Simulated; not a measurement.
# Cu4CdHo, PBE: a self-consistent calculation at fixed positions

Program: an electronic-structure code (development build), plane waves with its own PAW datasets. The cell is strained, with displaced atoms. It was generated, and needn't be a real material.

## Input

Lengths are in Å, energies in eV and positions fractional. Keys for the starting density, mixing and convergence are left out.

```yaml
crystal:
  lattice:
    - [0.03239, 3.743306, 3.402664]
    - [3.658739, 0.006412, 3.428642]
    - [3.698955, 3.8095, -0.033804]
  atoms:
    - { symbol: Cu, position: [0.440885, 0.297393, 0.346292] }
    - { symbol: Cu, position: [0.868883, 0.377132, 0.386382] }
    - { symbol: Cu, position: [0.35888, 0.42768, 0.895388] }
    - { symbol: Cu, position: [0.358883, 0.85297, 0.3982] }
    - { symbol: Cd, position: [0.967163, 0.988541, 0.985279] }
    - { symbol: Ho, position: [0.77169, 0.692733, 0.73039] }
kpoints:
  mp_grid: { grid: [4, 4, 4], shift: [0.5, 0.0, 0.0] }
magnetization:
  spin_polarized: false
scf:
  occupations: { method: fermi_dirac }
  lower_state_search: "off"
hamiltonian:
  pseudopotentials: { kind: paw }
  xc: pbe
basis:
  ecutwfc: 420
```

## Result

- Free energy: -46072.3521 eV per cell, -7678.7254 eV per atom (its zero depends on the PAW datasets)
- Energy extrapolated to zero smearing: -46071.9878 eV per cell
- Valence electrons: 117
- k-points at the start of the run: 32
- Spin: not polarised

Electrons near each atom are the smooth valence density's integral over a sphere (radii in Å: Cu 1.40, Cd 1.40, Ho 1.40). The spheres may overlap, only waves up to 11 Å⁻¹ are summed, and the values aren't ionic charges.

| Atom | Electrons |
|---|---|
| Cu 1 | 18.71 |
| Cu 2 | 18.68 |
| Cu 3 | 18.73 |
| Cu 4 | 18.65 |
| Cd 5 | 18.83 |
| Ho 6 | 19.12 |

Long-wave Fourier components of the smooth valence density, as its integral over the cell times exp(-iG·r), in electrons:

| h k l | d, Å | Re | Im |
|---|---|---|---|
| 0 0 1 | 4.226 | -7.96 | -6.33 |
| 1 1 1 | 4.172 | 4.18 | 19.7 |
| 0 1 0 | 4.168 | -11.2 | -4.83 |
| 1 0 0 | 4.127 | -6.98 | 0.07 |
| 1 0 1 | 3.772 | 2.57 | 4.28 |
| 0 1 1 | 3.662 | -14.2 | -6.48 |
| 1 1 0 | 3.432 | 6.14 | 0.73 |
| 1 1 2 | 2.654 | 24.8 | 9.37 |
| 1 -1 0 | 2.602 | 16.3 | -9.36 |
| 0 1 -1 | 2.560 | 23.8 | 6.35 |
| 2 1 1 | 2.518 | 20.9 | 10.3 |
| 1 0 -1 | 2.507 | 20.8 | -10.3 |
| 1 2 1 | 2.502 | 20.3 | -8.56 |
| 1 0 2 | 2.271 | 25.8 | -26.6 |

This state isn't known to be the ground state.
